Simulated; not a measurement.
# O10La3Re2, a composed functional: a self-consistent calculation at fixed positions

Program: an electronic-structure code (development build), plane waves with its own PAW datasets. The cell is strained, with displaced atoms. It was generated, and needn't be a real material.

## Input

Lengths are in Å, energies in eV and positions fractional. Keys for the starting density, mixing and convergence are left out.

```yaml
crystal:
  lattice:
    - [4.141758, 4.105642, -0.170225]
    - [3.845213, -3.807778, 0.028815]
    - [3.204612, 0.277803, -6.459312]
  atoms:
    - { symbol: O, position: [0.671713, 0.667468, 0.533342] }
    - { symbol: O, position: [0.329213, 0.324906, 0.472567] }
    - { symbol: O, position: [0.904288, 0.901569, 0.71827] }
    - { symbol: O, position: [0.097043, 0.092967, 0.279046] }
    - { symbol: La, position: [0.258211, 0.735134, 0.503882] }
    - { symbol: La, position: [0.744201, 0.253513, 0.498799] }
    - { symbol: O, position: [0.403148, 0.866686, 0.788153] }
    - { symbol: O, position: [0.132299, 0.59791, 0.208815] }
    - { symbol: O, position: [0.600234, 0.123017, 0.207449] }
    - { symbol: O, position: [0.871744, 0.401745, 0.787382] }
    - { symbol: La, position: [8.0e-05, 0.006661, 0.999869] }
    - { symbol: Re, position: [0.633227, 0.633051, 0.830546] }
    - { symbol: Re, position: [0.362067, 0.367328, 0.179589] }
    - { symbol: O, position: [0.638704, 0.644987, 0.103407] }
    - { symbol: O, position: [0.361706, 0.359675, 0.903854] }
kpoints:
  mp_grid: { grid: [4, 4, 3], shift: [0.0, 0.5, 0.5] }
magnetization:
  spin_polarized: false
scf:
  occupations: { method: fermi_dirac }
  lower_state_search: "off"
hamiltonian:
  pseudopotentials: { kind: paw }
  xc:
    exchange: { pbe: { weight: 1.0, kappa: 1.297, mu: 0.2247 } }
    correlation: lyp
basis:
  ecutwfc: 420
```

## Result

- Free energy: -46232.6649 eV per cell, -3082.1777 eV per atom (its zero depends on the PAW datasets)
- Energy extrapolated to zero smearing: -46232.6024 eV per cell
- Valence electrons: 123
- k-points at the start of the run: 24
- Spin: not polarised

Electrons near each atom are the smooth valence density's integral over a sphere (radii in Å: O 0.95, La 1.40, Re 1.40). The spheres may overlap, only waves up to 11 Å⁻¹ are summed, and the values aren't ionic charges.

| Atom | Electrons |
|---|---|
| O 1 | 5.74 |
| O 2 | 5.76 |
| O 3 | 5.81 |
| O 4 | 5.80 |
| La 5 | 8.20 |
| La 6 | 8.19 |
| O 7 | 5.75 |
| O 8 | 5.78 |
| O 9 | 5.73 |
| O 10 | 5.77 |
| La 11 | 8.13 |
| Re 12 | 14.75 |
| Re 13 | 14.76 |
| O 14 | 5.75 |
| O 15 | 5.77 |

Long-wave Fourier components of the smooth valence density, as the integral over the cell of the density times exp(-iG·r), in electrons:

| h k l | d, Å | Re | Im |
|---|---|---|---|
| 0 0 1 | 6.396 | 4.58 | -0.17 |
| 1 0 0 | 5.393 | -13.6 | -0.21 |
| 1 0 1 | 5.220 | -22.0 | 0.33 |
| 0 1 0 | 5.160 | -13.5 | 0.04 |
| 0 1 1 | 4.782 | -21.0 | 0.03 |
| 1 1 1 | 3.962 | 19.6 | -0.33 |
| 1 -1 0 | 3.945 | 25.3 | 1.28 |
| 1 1 0 | 3.543 | 6.82 | 0.00 |
| 0 1 -1 | 3.529 | 14.2 | 0.47 |
| 1 0 -1 | 3.514 | 13.8 | 0.08 |
| 1 -1 1 | 3.433 | 15.2 | 0.07 |
| 1 0 2 | 3.373 | -1.08 | 0.04 |
| 1 -1 -1 | 3.287 | 13.1 | 0.80 |
| 1 1 2 | 3.217 | 23.0 | 0.21 |

This state isn't known to be the ground state.
